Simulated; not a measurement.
# Ga3Ni2Y2, PBE: a self-consistent calculation at fixed positions

Program: an electronic-structure code (development build), plane waves with its own PAW datasets. The cell is a crystal's, with a point defect. It was generated, and needn't be a real material.

## Input

Lengths are in Å, energies in eV and positions fractional. Keys for the starting density, mixing and convergence are left out.

```yaml
crystal:
  lattice:
    - [4.236492, 0.001145, -0.002205]
    - [2.116853, -5.198312, -0.049936]
    - [0.003533, -0.064334, -6.735976]
  atoms:
    - { symbol: Ga, position: [0.627449, 0.738791, 0.414584] }
    - { symbol: Ga, position: [0.662113, 0.686266, 0.06532] }
    - { symbol: Ga, position: [0.32075, 0.295603, 0.550378] }
    - { symbol: Ni, position: [0.79564, 0.453927, 0.760119], spin: 2, spin_axis: [-0.56665, -0.8235, -0.02771] }
    - { symbol: Ni, position: [0.184297, 0.571839, 0.276994], spin: 2, spin_axis: [0.3873, 0.89055, 0.23859] }
    - { symbol: "Y", position: [0.087506, 0.839169, 0.750403] }
    - { symbol: "Y", position: [0.998171, 0.089913, 0.228503] }
kpoints:
  mp_grid: { grid: [5, 4, 3], shift: [0.0, 0.0, 0.5] }
magnetization:
  noncollinear: true
  spin_orbit: false
scf:
  occupations: { method: fermi_dirac }
hamiltonian:
  pseudopotentials: { kind: paw }
  xc: pbe
basis:
  ecutwfc: 420
```

## Result

- Free energy: -30728.0333 eV per cell, -4389.7190 eV per atom (its zero depends on the PAW datasets)
- Energy extrapolated to zero smearing: -30727.9379 eV per cell
- Valence electrons: 97
- k-points at the start of the run: 31
- Spin: spinor wavefunctions, with every site's spin moment under 0.01 μB

Electrons near each atom are the smooth valence density's integral over a sphere (radii in Å: Ga 1.40, Ni 1.38, Y 1.40). The spheres may overlap, only waves up to 11 Å⁻¹ are summed, and the values aren't ionic charges.

| Atom | Electrons |
|---|---|
| Ga 1 | 12.25 |
| Ga 2 | 12.26 |
| Ga 3 | 12.03 |
| Ni 4 | 17.47 |
| Ni 5 | 17.74 |
| Y 6 | 8.81 |
| Y 7 | 8.85 |

Long-wave Fourier components of the smooth valence density, as its integral over the cell times exp(-iG·r), in electrons:

| h k l | d, Å | Re | Im |
|---|---|---|---|
| 0 0 1 | 6.735 | -11.1 | -6.85 |
| 0 1 0 | 5.198 | -27.5 | 15.9 |
| 0 1 1 | 4.153 | 15.6 | 5.38 |
| 0 1 -1 | 4.078 | -11.9 | 9.67 |
| 1 0 0 | 3.924 | 5.83 | 3.97 |
| 1 1 0 | 3.922 | -8.21 | -9.77 |
| 1 1 1 | 3.402 | 21.8 | -7.84 |
| 1 0 -1 | 3.400 | 19.2 | 11.3 |
| 1 0 1 | 3.381 | -8.98 | 14.6 |
| 1 1 -1 | 3.378 | -6.21 | -13.9 |
| 0 0 2 | 3.368 | -20.4 | 0.86 |
| 0 1 2 | 2.851 | 3.71 | -3.73 |
| 0 1 -2 | 2.802 | 21.3 | 2.80 |
| 1 -1 0 | 2.683 | 10.4 | 0.86 |

This state isn't known to be the ground state.
